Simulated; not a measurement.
# As6EuTa2, PBE: a self-consistent calculation at fixed positions

Program: an electronic-structure code (development build), plane waves with its own PAW datasets. The cell is a known structure type with other elements put in, at an estimated volume. It was generated, and needn't be a real material.

## Input

Lengths are in Å, energies in eV and positions fractional. Keys for the starting density, mixing and convergence are left out.

```yaml
crystal:
  lattice:
    - [4.65044128, 0.0, 0.0]
    - [0.0, 4.65044128, 0.0]
    - [0.0, 0.0, 9.35101975]
  atoms:
    - { symbol: As, position: [0.0, 0.5, 0.221] }
    - { symbol: As, position: [0.0, 0.5, 0.779] }
    - { symbol: As, position: [0.5, 0.5, 0.5] }
    - { symbol: As, position: [0.5, 0.5, 0.0] }
    - { symbol: Eu, position: [0.0, 0.0, 0.0] }
    - { symbol: As, position: [0.5, 0.0, 0.224] }
    - { symbol: As, position: [0.5, 0.0, 0.776] }
    - { symbol: Ta, position: [0.5, 0.5, 0.2595] }
    - { symbol: Ta, position: [0.5, 0.5, 0.7405] }
kpoints:
  mp_grid: { grid: [4, 4, 2], shift: [0.5, 0.5, 0.5] }
magnetization:
  spin_polarized: true
scf:
  occupations: { method: methfessel_paxton, width: 0.013 }
hamiltonian:
  pseudopotentials: { kind: paw }
  xc: pbe
basis:
  ecutwfc: 420
```

## Result

- Free energy: -57764.7188 eV per cell, -6418.3021 eV per atom (its zero depends on the PAW datasets)
- Energy extrapolated to zero smearing: -57764.7189 eV per cell
- Valence electrons: 133
- k-points at the start of the run: 4
- Spin: collinear
- Total spin moment of the cell: about 6.5 μB

Electrons near each atom are the smooth valence density's integral over a sphere (radii in Å: As 1.40, Eu 1.40, Ta 1.40). The spheres may overlap, only waves up to 11 Å⁻¹ are summed, and the values aren't ionic charges. The spin moments are the program's own, from other spheres that don't overlap.

| Atom | Electrons | Spin moment, μB |
|---|---|---|
| As 1 | 14.38 | -0.04 |
| As 2 | 14.38 | -0.04 |
| As 3 | 14.48 | 0.00 |
| As 4 | 14.32 | -0.05 |
| Eu 5 | 14.83 | 6.66 |
| As 6 | 14.39 | -0.01 |
| As 7 | 14.39 | -0.01 |
| Ta 8 | 12.09 | 0.00 |
| Ta 9 | 12.09 | 0.00 |

Long-wave Fourier components of the smooth valence density, as its integral over the cell times exp(-iG·r), in electrons:

| h k l | d, Å | Re | Im |
|---|---|---|---|
| 0 0 1 | 9.351 | 24.0 | 0.00 |
| 0 0 2 | 4.676 | -28.1 | 0.00 |
| 0 1 0 | 4.650 | -31.1 | 0.00 |
| 1 0 0 | 4.650 | -31.1 | 0.00 |
| 0 1 1 | 4.164 | 12.8 | 0.00 |
| 0 1 -1 | 4.164 | 12.8 | 0.00 |
| 1 0 1 | 4.164 | 13.7 | 0.00 |
| 1 0 -1 | 4.164 | 13.7 | 0.00 |
| 0 1 2 | 3.297 | 3.49 | 0.00 |
| 0 1 -2 | 3.297 | 3.49 | 0.00 |
| 1 0 2 | 3.297 | 4.06 | 0.00 |
| 1 0 -2 | 3.297 | 4.06 | 0.00 |
| 1 1 0 | 3.288 | 3.82 | 0.00 |
| 1 -1 0 | 3.288 | 3.82 | 0.00 |

This state isn't known to be the ground state.
